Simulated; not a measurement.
# ScCs2F6, PBE: a self-consistent calculation at fixed positions

Program: an electronic-structure code (development build), plane waves with its own PAW datasets. The cell is a known structure type with other elements put in, at an estimated volume. It was generated, and needn't be a real material.

## Input

Lengths are in Å, energies in eV and positions fractional. Keys for the starting density, mixing and convergence are left out.

```yaml
crystal:
  lattice:
    - [3.184685, 5.516034, 0.0]
    - [-3.184685, 5.516034, 0.0]
    - [0.0, 0.0, 4.983858]
  atoms:
    - { symbol: Sc, position: [0.0, 0.0, 0.0] }
    - { symbol: Cs, position: [0.3333, 0.3334, 0.692] }
    - { symbol: Cs, position: [0.6667, 0.6666, 0.308] }
    - { symbol: F, position: [0.16, 0.68, 0.198] }
    - { symbol: F, position: [0.16, 0.16, 0.198] }
    - { symbol: F, position: [0.68, 0.16, 0.198] }
    - { symbol: F, position: [0.84, 0.32, 0.802] }
    - { symbol: F, position: [0.32, 0.84, 0.802] }
    - { symbol: F, position: [0.84, 0.84, 0.802] }
kpoints:
  mp_grid: { grid: [3, 3, 4], shift: [0.0, 0.0, 0.0] }
magnetization:
  spin_polarized: false
scf:
  occupations: { method: fermi_dirac }
  lower_state_search: "off"
hamiltonian:
  pseudopotentials: { kind: paw }
  xc: pbe
basis:
  ecutwfc: 420
```

## Result

- Free energy: -18337.7663 eV per cell, -2037.5296 eV per atom (its zero depends on the PAW datasets)
- Energy extrapolated to zero smearing: -18337.6047 eV per cell
- Valence electrons: 71
- k-points at the start of the run: 14
- Spin: not polarised

Electrons near each atom are the smooth valence density's integral over a sphere (radii in Å: Sc 1.40, Cs 1.40, F 0.96). The spheres may overlap, only waves up to 11 Å⁻¹ are summed, and the values aren't ionic charges.

| Atom | Electrons |
|---|---|
| Sc 1 | 10.19 |
| Cs 2 | 6.70 |
| Cs 3 | 6.70 |
| F 4 | 6.65 |
| F 5 | 6.65 |
| F 6 | 6.65 |
| F 7 | 6.65 |
| F 8 | 6.65 |
| F 9 | 6.65 |

Long-wave Fourier components of the smooth valence density, as its integral over the cell times exp(-iG·r), in electrons:

| h k l | d, Å | Re | Im |
|---|---|---|---|
| 0 1 0 | 5.516 | 11.0 | 0.00 |
| 1 0 0 | 5.516 | 11.1 | 0.00 |
| 1 1 0 | 5.516 | 11.1 | 0.00 |
| 0 0 1 | 4.984 | 16.9 | 0.00 |
| 0 1 1 | 3.698 | 9.17 | 0.00 |
| 0 1 -1 | 3.698 | 13.3 | 0.00 |
| 1 1 1 | 3.698 | 13.3 | 0.00 |
| 1 1 -1 | 3.698 | 9.17 | 0.00 |
| 1 0 1 | 3.698 | 9.17 | 0.00 |
| 1 0 -1 | 3.698 | 13.3 | 0.00 |
| 1 2 0 | 3.185 | 2.12 | 0.00 |
| 1 -1 0 | 3.185 | 2.12 | 0.00 |
| 2 1 0 | 3.185 | 2.12 | 0.00 |
| 0 2 0 | 2.758 | -12.3 | 0.00 |

This state isn't known to be the ground state.
